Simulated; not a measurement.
# Lu2Br2O2, a composed functional: a self-consistent calculation at fixed positions

Program: an electronic-structure code (development build), plane waves with its own PAW datasets. The cell is strained, with displaced atoms. It was generated, and needn't be a real material.

## Input

Lengths are in Å, energies in eV and positions fractional. Keys for the starting density, mixing and convergence are left out.

```yaml
crystal:
  lattice:
    - [3.781443, -0.029209, 0.001044]
    - [-0.029209, 3.833431, -0.065602]
    - [0.002317, -0.145578, 8.101136]
  atoms:
    - { symbol: Lu, position: [0.757282, 0.773959, 0.359329] }
    - { symbol: Lu, position: [0.253035, 0.242498, 0.632518] }
    - { symbol: Br, position: [0.258515, 0.234622, 0.172162] }
    - { symbol: Br, position: [0.754218, 0.718045, 0.835371] }
    - { symbol: O, position: [0.737982, 0.273277, 0.508782] }
    - { symbol: O, position: [0.244372, 0.752485, 0.493905] }
kpoints:
  mp_grid: { grid: [5, 5, 3], shift: [0.0, 0.0, 0.5] }
magnetization:
  spin_polarized: false
scf:
  occupations: { method: gaussian, width: 0.0149 }
  lower_state_search: "off"
hamiltonian:
  pseudopotentials: { kind: paw }
  xc: { exchange: r2scan, correlation: pbe }
basis:
  ecutwfc: 500
```

## Result

- Free energy: -36218.8331 eV per cell, -6036.4722 eV per atom (its zero depends on the PAW datasets)
- Energy extrapolated to zero smearing: -36218.8331 eV per cell
- Valence electrons: 76
- k-points at the start of the run: 38
- Spin: not polarised

Electrons near each atom are the smooth valence density's integral over a sphere (radii in Å: Lu 1.40, Br 1.40, O 0.95). The spheres may overlap, only waves up to 11 Å⁻¹ are summed, and the values aren't ionic charges.

| Atom | Electrons |
|---|---|
| Lu 1 | 22.95 |
| Lu 2 | 23.04 |
| Br 3 | 6.18 |
| Br 4 | 6.16 |
| O 5 | 5.85 |
| O 6 | 5.85 |

Long-wave Fourier components of the smooth valence density, as its integral over the cell times exp(-iG·r), in electrons:

| h k l | d, Å | Re | Im |
|---|---|---|---|
| 0 0 1 | 8.098 | -36.0 | -0.80 |
| 0 0 2 | 4.049 | 0.41 | -0.23 |
| 0 1 0 | 3.831 | 2.71 | -0.21 |
| 1 0 0 | 3.781 | 0.20 | -0.03 |
| 0 1 -1 | 3.511 | -23.9 | 3.48 |
| 1 0 1 | 3.426 | 20.9 | 0.23 |
| 1 0 -1 | 3.426 | -21.1 | 1.57 |
| 0 1 1 | 3.417 | 19.9 | -1.59 |
| 0 1 -2 | 2.833 | 36.9 | -2.44 |
| 1 0 2 | 2.764 | -36.0 | -0.23 |
| 1 0 -2 | 2.763 | 35.5 | -2.73 |
| 0 1 2 | 2.735 | -37.8 | -0.25 |
| 1 -1 0 | 2.712 | 28.2 | -1.40 |
| 0 0 3 | 2.699 | 14.3 | 2.65 |

This state isn't known to be the ground state.
